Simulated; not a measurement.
# TmSi2Ru2, PBE: a self-consistent calculation at fixed positions

Program: an electronic-structure code (development build), plane waves with its own PAW datasets. The cell is strained, with displaced atoms. It was generated, and needn't be a real material.

## Input

Lengths are in Å, energies in eV and positions fractional. Keys for the starting density, mixing and convergence are left out.

```yaml
crystal:
  lattice:
    - [-0.121117, 4.029148, 0.077086]
    - [4.020662, -0.121117, 0.061421]
    - [1.879576, 1.865916, -4.512598]
  atoms:
    - { symbol: Tm, position: [0.003915, 0.986065, 0.000989] }
    - { symbol: Si, position: [0.405616, 0.366986, 0.233712] }
    - { symbol: Si, position: [0.625898, 0.605972, 0.750405] }
    - { symbol: Ru, position: [0.763583, 0.240116, 0.507661] }
    - { symbol: Ru, position: [0.268356, 0.749515, 0.489678] }
kpoints:
  mp_grid: { grid: [5, 5, 4], shift: [0.0, 0.0, 0.0] }
magnetization:
  spin_polarized: false
scf:
  occupations: { method: fermi_dirac }
  lower_state_search: "off"
hamiltonian:
  pseudopotentials: { kind: paw }
  xc: pbe
basis:
  ecutwfc: 420
```

## Result

- Free energy: -25943.3993 eV per cell, -5188.6799 eV per atom (its zero depends on the PAW datasets)
- Energy extrapolated to zero smearing: -25943.1788 eV per cell
- Valence electrons: 63
- k-points at the start of the run: 51
- Spin: not polarised

Electrons near each atom are the smooth valence density's integral over a sphere (radii in Å: Tm 1.40, Si 1.40, Ru 1.40). The spheres may overlap, only waves up to 11 Å⁻¹ are summed, and the values aren't ionic charges.

| Atom | Electrons |
|---|---|
| Tm 1 | 20.99 |
| Si 2 | 4.31 |
| Si 3 | 4.44 |
| Ru 4 | 15.70 |
| Ru 5 | 15.69 |

Long-wave Fourier components of the smooth valence density, as the integral over the cell of the density times exp(-iG·r), in electrons:

| h k l | d, Å | Re | Im |
|---|---|---|---|
| 0 0 1 | 4.578 | -6.24 | -0.32 |
| 1 0 0 | 3.737 | 14.5 | -0.12 |
| 0 1 0 | 3.720 | 15.6 | 1.34 |
| 0 1 1 | 3.633 | 15.5 | 1.10 |
| 1 0 1 | 3.629 | 14.2 | -0.34 |
| 1 -1 0 | 2.932 | -1.30 | 0.38 |
| 1 1 1 | 2.758 | -1.16 | 2.00 |
| 1 0 -1 | 2.479 | 15.7 | -0.48 |
| 1 -1 -1 | 2.475 | 29.5 | -3.71 |
| 0 1 -1 | 2.468 | 13.2 | 1.30 |
| 1 -1 1 | 2.463 | 29.2 | -3.56 |
| 1 1 0 | 2.416 | 28.9 | -0.20 |
| 0 1 2 | 2.392 | 12.8 | 1.07 |
| 1 0 2 | 2.386 | 15.6 | -0.62 |

This state isn't known to be the ground state. Spin polarisation was switched off, and a magnetic state may lie much lower.
